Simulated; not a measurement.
# NiFe, PBE: a self-consistent calculation at fixed positions

Program: an electronic-structure code (development build), plane waves with its own PAW datasets. The cell is a known structure type with other elements put in, at an estimated volume, with no exact symmetry. It was generated, and needn't be a real material.

## Input

Lengths are in Å, energies in eV and positions fractional. Keys for the starting density, mixing and convergence are left out.

```yaml
crystal:
  lattice:
    - [2.8339704, -0.12246738, 0.06122648]
    - [-0.01135225, 2.83092849, -0.00818955]
    - [0.00734638, 0.09587379, 2.9134145]
  atoms:
    - { symbol: Ni, position: [0.968181531, 0.969815656, 0.004899275], spin: 1.78, spin_axis: [0.0, 0.0, 1.0] }
    - { symbol: Fe, position: [0.495786188, 0.484303309, 0.479442194], spin: 3.56, spin_axis: [0.86603, 0.0, -0.5] }
kpoints:
  mp_grid: { grid: [6, 6, 6], shift: [0.0, 0.0, 0.5] }
magnetization:
  noncollinear: true
  spin_orbit: false
scf:
  occupations: { method: cold, width: 0.0804 }
hamiltonian:
  pseudopotentials: { kind: paw }
  xc: pbe
basis:
  ecutwfc: 420
```

## Result

The moments were held by a constraint that the input above leaves out: spin_locking {"lock_directions": true}.

- Free energy: -10319.7388 eV per cell, -5159.8694 eV per atom (its zero depends on the PAW datasets)
- Energy extrapolated to zero smearing: -10319.7394 eV per cell
- Valence electrons: 34
- k-points at the start of the run: 108
- Spin: spinor wavefunctions
- Total spin moment of the cell: about (2.4, 0.0, -1.4) μB

Electrons near each atom are the smooth valence density's integral over a sphere (radii in Å: Ni 1.38, Fe 1.40). The spheres may overlap, only waves up to 11 Å⁻¹ are summed, and the values aren't ionic charges. The spin moments are the program's own, under a smooth weight round each atom that overlaps its neighbours', so an atom can show some of a neighbour's spin and they needn't add up to the total.

| Atom | Electrons | Spin moment (x, y, z), μB |
|---|---|---|
| Ni 1 | 17.88 | 0.06, 0.00, -0.04 |
| Fe 2 | 15.76 | 2.32, 0.00, -1.34 |

Long-wave Fourier components of the smooth valence density, as its integral over the cell times exp(-iG·r), in electrons:

| h k l | d, Å | Re | Im |
|---|---|---|---|
| 0 0 1 | 2.913 | 2.31 | -1.87 |
| 1 0 0 | 2.833 | 1.96 | 2.35 |
| 0 1 0 | 2.826 | 2.04 | 1.42 |
| 0 1 1 | 2.061 | 18.9 | 3.63 |
| 1 0 1 | 2.056 | 19.0 | 3.13 |
| 1 -1 0 | 2.051 | 19.2 | -0.51 |
| 1 0 -1 | 2.007 | 18.5 | 1.54 |
| 0 1 -1 | 1.998 | 18.5 | 2.03 |
| 1 1 0 | 1.955 | 17.6 | 4.91 |
| 1 -1 -1 | 1.681 | 2.07 | 1.75 |
| 1 -1 1 | 1.673 | 1.95 | -0.58 |
| 1 1 1 | 1.653 | 1.59 | 1.35 |
| 1 1 -1 | 1.595 | 1.15 | 3.44 |
| 0 0 2 | 1.456 | 13.0 | 0.99 |
